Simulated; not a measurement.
# Ge2Nd2Co2, PBE: a self-consistent calculation at fixed positions

Program: an electronic-structure code (development build), plane waves with its own PAW datasets. The cell matches entry 1528195 of the Crystallography Open Database, at 0.980 times its volume per atom.

## Input

Lengths are in Å, energies in eV and positions fractional. Keys for the starting density, mixing and convergence are left out.

```yaml
crystal:
  lattice:
    - [4.112388, 0.0, 0.0]
    - [0.0, 4.112388, 0.0]
    - [0.0, 0.0, 6.739747]
  atoms:
    - { symbol: Ge, position: [0.0, 0.5, 0.81] }
    - { symbol: Ge, position: [0.5, 0.0, 0.19] }
    - { symbol: Nd, position: [0.0, 0.5, 0.31] }
    - { symbol: Nd, position: [0.5, 0.0, 0.69] }
    - { symbol: Co, position: [0.0, 0.0, 0.0] }
    - { symbol: Co, position: [0.5, 0.5, 0.0] }
kpoints:
  mp_grid: { grid: [5, 5, 3], shift: [0.0, 0.0, 0.5] }
magnetization:
  spin_polarized: false
scf:
  occupations: { method: fermi_dirac }
  lower_state_search: "off"
hamiltonian:
  pseudopotentials: { kind: paw }
  xc: pbe
basis:
  ecutwfc: 420
```

## Result

- Free energy: -33504.7451 eV per cell, -5584.1242 eV per atom (its zero depends on the PAW datasets)
- Energy extrapolated to zero smearing: -33504.1499 eV per cell
- Valence electrons: 90
- k-points at the start of the run: 12
- Spin: not polarised

Electrons near each atom are the smooth valence density's integral over a sphere (radii in Å: Ge 1.40, Nd 1.40, Co 1.39). The spheres may overlap, only waves up to 11 Å⁻¹ are summed, and the values aren't ionic charges.

| Atom | Electrons |
|---|---|
| Ge 1 | 13.26 |
| Ge 2 | 13.26 |
| Nd 3 | 11.65 |
| Nd 4 | 11.65 |
| Co 5 | 16.88 |
| Co 6 | 16.88 |

Long-wave Fourier components of the smooth valence density, as its integral over the cell times exp(-iG·r), in electrons:

| h k l | d, Å | Re | Im |
|---|---|---|---|
| 0 0 1 | 6.740 | 32.7 | 0.00 |
| 0 1 1 | 3.510 | 0.00 | -5.06 |
| 0 1 -1 | 3.510 | 0.00 | 5.06 |
| 1 0 1 | 3.510 | 0.00 | 5.06 |
| 1 0 -1 | 3.510 | 0.00 | -5.06 |
| 0 0 2 | 3.370 | 0.39 | 0.00 |
| 1 1 0 | 2.908 | -6.65 | 0.00 |
| 1 -1 0 | 2.908 | -6.65 | 0.00 |
| 1 1 1 | 2.670 | 21.1 | 0.00 |
| 1 1 -1 | 2.670 | 21.1 | 0.00 |
| 1 -1 1 | 2.670 | 21.1 | 0.00 |
| 1 -1 -1 | 2.670 | 21.1 | 0.00 |
| 0 1 2 | 2.607 | 0.00 | -19.4 |
| 0 1 -2 | 2.607 | 0.00 | 19.4 |

This state isn't known to be the ground state.
